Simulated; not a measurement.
# K2F2Br2O, r2SCAN: a self-consistent calculation at fixed positions

Program: an electronic-structure code (development build), plane waves with its own PAW datasets. The cell is a crystal's, with a point defect. It was generated, and needn't be a real material.

## Input

Lengths are in Å, energies in eV and positions fractional. Keys for the starting density, mixing and convergence are left out.

```yaml
crystal:
  lattice:
    - [4.306782, -0.037312, -0.000155]
    - [-0.037312, 4.298292, 0.015054]
    - [-0.000273, 0.02654, 7.64596]
  atoms:
    - { symbol: K, position: [0.286962, 0.260637, 0.194758] }
    - { symbol: K, position: [0.752085, 0.759761, 0.764999] }
    - { symbol: F, position: [0.261157, 0.766001, 0.013323] }
    - { symbol: F, position: [0.774575, 0.23496, 0.997596] }
    - { symbol: Br, position: [0.270021, 0.263583, 0.629745] }
    - { symbol: Br, position: [0.754, 0.747934, 0.362583] }
    - { symbol: O, position: [0.249145, 0.663553, 0.478993] }
kpoints:
  mp_grid: { grid: [4, 4, 3], shift: [0.0, 0.5, 0.5] }
magnetization:
  spin_polarized: false
scf:
  occupations: { method: fermi_dirac, width: 0.0196 }
  lower_state_search: "off"
hamiltonian:
  pseudopotentials: { kind: paw }
  xc: r2scan
basis:
  ecutwfc: 500
```

## Result

- Free energy: -10858.2425 eV per cell, -1551.1775 eV per atom (its zero depends on the PAW datasets)
- Energy extrapolated to zero smearing: -10858.2339 eV per cell
- Valence electrons: 52
- k-points at the start of the run: 24
- Spin: not polarised

Electrons near each atom are the smooth valence density's integral over a sphere (radii in Å: K 1.40, F 0.96, Br 1.40, O 0.95). The spheres may overlap, only waves up to 11 Å⁻¹ are summed, and the values aren't ionic charges.

| Atom | Electrons |
|---|---|
| K 1 | 7.89 |
| K 2 | 7.85 |
| F 3 | 6.61 |
| F 4 | 6.61 |
| Br 5 | 5.97 |
| Br 6 | 5.89 |
| O 7 | 5.35 |

Long-wave Fourier components of the smooth valence density, as its integral over the cell times exp(-iG·r), in electrons:

| h k l | d, Å | Re | Im |
|---|---|---|---|
| 0 0 1 | 7.646 | 3.58 | -1.03 |
| 1 0 0 | 4.306 | -1.29 | -4.84 |
| 0 1 0 | 4.298 | -1.92 | 4.28 |
| 0 0 2 | 3.823 | 5.64 | -2.37 |
| 0 1 1 | 3.758 | -0.97 | -4.68 |
| 1 0 1 | 3.752 | -6.69 | 4.40 |
| 1 0 -1 | 3.752 | 7.30 | 2.38 |
| 0 1 -1 | 3.735 | 8.50 | -6.27 |
| 1 -1 0 | 3.069 | 1.30 | 2.66 |
| 1 1 0 | 3.016 | -0.76 | 3.51 |
| 0 1 2 | 2.866 | -9.63 | 1.90 |
| 1 0 2 | 2.859 | -7.57 | -4.17 |
| 1 0 -2 | 2.859 | 10.1 | -6.53 |
| 1 -1 -1 | 2.853 | -7.58 | -2.08 |

This state isn't known to be the ground state.
